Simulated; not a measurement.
# Te2Dy6Ni, a composed functional: a self-consistent calculation at fixed positions

Program: an electronic-structure code (development build), plane waves with its own PAW datasets. The cell is a known structure type with other elements put in, at an estimated volume. It was generated, and needn't be a real material.

## Input

Lengths are in Å, energies in eV and positions fractional. Keys for the starting density, mixing and convergence are left out.

```yaml
crystal:
  lattice:
    - [8.181995, 0.0, 0.0]
    - [-4.090997, 7.08582, 0.0]
    - [0.0, 0.0, 3.984401]
  atoms:
    - { symbol: Te, position: [0.3333, 0.6667, 0.0] }
    - { symbol: Te, position: [0.6667, 0.3333, 0.0] }
    - { symbol: Dy, position: [0.6011, 0.0, 0.5] }
    - { symbol: Dy, position: [0.3989, 0.3989, 0.5] }
    - { symbol: Dy, position: [0.0, 0.6011, 0.5] }
    - { symbol: Ni, position: [0.0, 0.0, 0.5] }
    - { symbol: Dy, position: [0.2385, 0.0, 0.0] }
    - { symbol: Dy, position: [0.7615, 0.7615, 0.0] }
    - { symbol: Dy, position: [0.0, 0.2385, 0.0] }
kpoints:
  mp_grid: { grid: [3, 3, 5], shift: [0.0, 0.0, 0.0] }
magnetization:
  spin_polarized: false
scf:
  occupations: { method: fermi_dirac }
  lower_state_search: "off"
hamiltonian:
  pseudopotentials: { kind: paw }
  xc: { exchange: { slater: 0.64, b88: 0.36 }, correlation: lda }
basis:
  ecutwfc: 420
```

## Result

- Free energy: -82660.0138 eV per cell, -9184.4460 eV per atom (its zero depends on the PAW datasets)
- Energy extrapolated to zero smearing: -82657.8165 eV per cell
- Valence electrons: 170
- k-points at the start of the run: 12
- Spin: not polarised

Electrons near each atom are the smooth valence density's integral over a sphere (radii in Å: Te 1.40, Dy 1.40, Ni 1.38). The spheres may overlap, only waves up to 11 Å⁻¹ are summed, and the values aren't ionic charges.

| Atom | Electrons |
|---|---|
| Te 1 | 14.31 |
| Te 2 | 14.31 |
| Dy 3 | 17.97 |
| Dy 4 | 17.97 |
| Dy 5 | 17.97 |
| Ni 6 | 17.66 |
| Dy 7 | 18.02 |
| Dy 8 | 18.02 |
| Dy 9 | 18.02 |

Long-wave Fourier components of the smooth valence density, as its integral over the cell times exp(-iG·r), in electrons:

| h k l | d, Å | Re | Im |
|---|---|---|---|
| 1 0 0 | 7.086 | 12.5 | 0.00 |
| 0 1 0 | 7.086 | 12.5 | 0.00 |
| 1 -1 0 | 7.086 | 12.5 | 0.00 |
| 1 1 0 | 4.091 | 6.12 | 4.46 |
| 2 -1 0 | 4.091 | 6.12 | -4.46 |
| 1 -2 0 | 4.091 | 6.12 | 4.46 |
| 0 0 1 | 3.984 | 7.83 | 0.00 |
| 2 0 0 | 3.543 | 12.6 | 0.00 |
| 0 2 0 | 3.543 | 12.6 | 0.00 |
| 2 -2 0 | 3.543 | 12.6 | 0.00 |
| 0 1 1 | 3.473 | -0.72 | 0.00 |
| 0 1 -1 | 3.473 | -0.72 | 0.00 |
| 1 0 1 | 3.473 | -0.72 | 0.00 |
| 1 0 -1 | 3.473 | -0.72 | 0.00 |

This state isn't known to be the ground state.
